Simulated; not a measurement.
# O7H4P2Cs2, a composed functional: a self-consistent calculation at fixed positions

Program: an electronic-structure code (development build), plane waves with its own PAW datasets. The cell is a crystal's, with a point defect. It was generated, and needn't be a real material.

## Input

Lengths are in Å, energies in eV and positions fractional. Keys for the starting density, mixing and convergence are left out.

```yaml
crystal:
  lattice:
    - [8.046094, -0.031861, -0.124241]
    - [-0.025704, 6.540713, -0.01872]
    - [-1.584361, -0.007648, 4.728364]
  atoms:
    - { symbol: O, position: [0.32543, 0.751041, 0.852563] }
    - { symbol: O, position: [0.68268, 0.253052, 0.161147] }
    - { symbol: H, position: [0.353173, 0.748526, 0.206646] }
    - { symbol: H, position: [0.658171, 0.255565, 0.812515] }
    - { symbol: P, position: [0.237036, 0.746955, 0.52601] }
    - { symbol: P, position: [0.761843, 0.248231, 0.463866] }
    - { symbol: O, position: [0.394645, 0.759121, 0.395494] }
    - { symbol: O, position: [0.615462, 0.250371, 0.623675] }
    - { symbol: H, position: [0.000801, 0.497422, 0.496711] }
    - { symbol: H, position: [0.998876, 0.994481, 0.491391] }
    - { symbol: O, position: [0.875251, 0.055204, 0.583349] }
    - { symbol: O, position: [0.880849, 0.447447, 0.590887] }
    - { symbol: O, position: [0.127247, 0.943805, 0.422757] }
    - { symbol: Cs, position: [0.263238, 0.252567, 0.037812] }
    - { symbol: Cs, position: [0.731483, 0.764932, 0.958592] }
kpoints:
  mp_grid: { grid: [3, 3, 4], shift: [0.0, 0.0, 0.5] }
magnetization:
  spin_polarized: false
scf:
  occupations: { method: fermi_dirac }
  lower_state_search: "off"
hamiltonian:
  pseudopotentials: { kind: paw }
  xc: { exchange: pbe, correlation: pbe }
basis:
  ecutwfc: 420
```

## Result

- Free energy: -16894.2586 eV per cell, -1126.2839 eV per atom (its zero depends on the PAW datasets)
- Energy extrapolated to zero smearing: -16894.2586 eV per cell
- Valence electrons: 74
- k-points at the start of the run: 18
- Spin: not polarised

Electrons near each atom are the smooth valence density's integral over a sphere (radii in Å: O 0.95, H 0.66, P 1.39, Cs 1.40). The spheres may overlap, only waves up to 11 Å⁻¹ are summed, and the values aren't ionic charges.

| Atom | Electrons |
|---|---|
| O 1 | 5.84 |
| O 2 | 5.99 |
| H 3 | 1.28 |
| H 4 | 1.28 |
| P 5 | 7.92 |
| P 6 | 9.51 |
| O 7 | 6.07 |
| O 8 | 6.06 |
| H 9 | 0.57 |
| H 10 | 0.70 |
| O 11 | 5.89 |
| O 12 | 5.82 |
| O 13 | 5.91 |
| Cs 14 | 6.68 |
| Cs 15 | 6.69 |

Long-wave Fourier components of the smooth valence density, as its integral over the cell times exp(-iG·r), in electrons:

| h k l | d, Å | Re | Im |
|---|---|---|---|
| 1 0 0 | 7.590 | -1.60 | 4.13 |
| 0 1 0 | 6.540 | 6.00 | -1.61 |
| 1 -1 0 | 4.978 | -13.7 | -1.16 |
| 1 1 0 | 4.932 | 20.0 | -4.98 |
| 1 0 -1 | 4.770 | -4.89 | -4.88 |
| 0 0 1 | 4.703 | -12.3 | 3.19 |
| 1 1 -1 | 3.854 | -16.6 | 5.29 |
| 1 -1 -1 | 3.854 | 14.7 | 4.47 |
| 0 1 -1 | 3.829 | -2.97 | 3.43 |
| 0 1 1 | 3.808 | -5.21 | -1.37 |
| 2 0 0 | 3.795 | -16.7 | 4.80 |
| 2 0 -1 | 3.594 | -3.94 | -4.39 |
| 1 0 1 | 3.510 | -12.3 | -0.98 |
| 2 -1 0 | 3.296 | 10.4 | -4.91 |

This state isn't known to be the ground state.
